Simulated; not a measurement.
# C4Zn2N4, PBE: a self-consistent calculation at fixed positions

Program: an electronic-structure code (development build), plane waves with its own PAW datasets. The cell is strained, with displaced atoms. It was generated, and needn't be a real material.

## Input

Lengths are in Å, energies in eV and positions fractional. Keys for the starting density, mixing and convergence are left out.

```yaml
crystal:
  lattice:
    - [6.231958, -0.103202, -0.024164]
    - [-0.103202, 6.102921, 0.025792]
    - [-0.024164, 0.025792, 5.877508]
  atoms:
    - { symbol: C, position: [0.163666, 0.197197, 0.177635] }
    - { symbol: C, position: [0.191178, 0.817789, 0.837702] }
    - { symbol: C, position: [0.815456, 0.814927, 0.222698] }
    - { symbol: C, position: [0.819288, 0.175763, 0.803846] }
    - { symbol: Zn, position: [0.00166, 0.986564, 0.976181] }
    - { symbol: Zn, position: [0.497543, 0.508228, 0.520096] }
    - { symbol: "N", position: [0.310021, 0.296392, 0.318041] }
    - { symbol: "N", position: [0.278875, 0.707971, 0.712881] }
    - { symbol: "N", position: [0.685346, 0.686078, 0.286783] }
    - { symbol: "N", position: [0.682189, 0.307115, 0.73636] }
kpoints:
  mp_grid: { grid: [3, 3, 3], shift: [0.5, 0.5, 0.5] }
magnetization:
  spin_polarized: false
scf:
  occupations: { method: fermi_dirac }
  lower_state_search: "off"
hamiltonian:
  pseudopotentials: { kind: paw }
  xc: pbe
basis:
  ecutwfc: 420
```

## Result

- Free energy: -9173.0038 eV per cell, -917.3004 eV per atom (its zero depends on the PAW datasets)
- Energy extrapolated to zero smearing: -9173.0038 eV per cell
- Valence electrons: 60
- k-points at the start of the run: 14
- Spin: not polarised

Electrons near each atom are the smooth valence density's integral over a sphere (radii in Å: C 1.06, Zn 1.40, N 1.02). The spheres may overlap, only waves up to 11 Å⁻¹ are summed, and the values aren't ionic charges.

| Atom | Electrons |
|---|---|
| C 1 | 3.89 |
| C 2 | 4.75 |
| C 3 | 4.49 |
| C 4 | 4.27 |
| Zn 5 | 12.17 |
| Zn 6 | 11.15 |
| N 7 | 4.89 |
| N 8 | 5.32 |
| N 9 | 5.29 |
| N 10 | 5.09 |

Long-wave Fourier components of the smooth valence density, as the integral over the cell of the density times exp(-iG·r), in electrons:

| h k l | d, Å | Re | Im |
|---|---|---|---|
| 1 0 0 | 6.229 | -0.20 | -0.57 |
| 0 1 0 | 6.100 | -0.32 | 1.36 |
| 0 0 1 | 5.877 | 0.75 | 2.93 |
| 1 -1 0 | 4.433 | 23.2 | -0.98 |
| 1 0 -1 | 4.292 | 21.7 | -0.17 |
| 1 1 0 | 4.287 | 23.6 | 0.41 |
| 1 0 1 | 4.258 | 23.1 | 0.55 |
| 0 1 1 | 4.250 | 22.4 | 0.96 |
| 0 1 -1 | 4.215 | 21.8 | -0.39 |
| 1 -1 -1 | 3.559 | -2.23 | 17.0 |
| 1 -1 1 | 3.519 | -0.23 | -20.0 |
| 1 1 1 | 3.465 | 0.95 | 22.7 |
| 1 1 -1 | 3.463 | 2.90 | -22.7 |
| 2 0 0 | 3.115 | 1.01 | -1.58 |

This state isn't known to be the ground state.
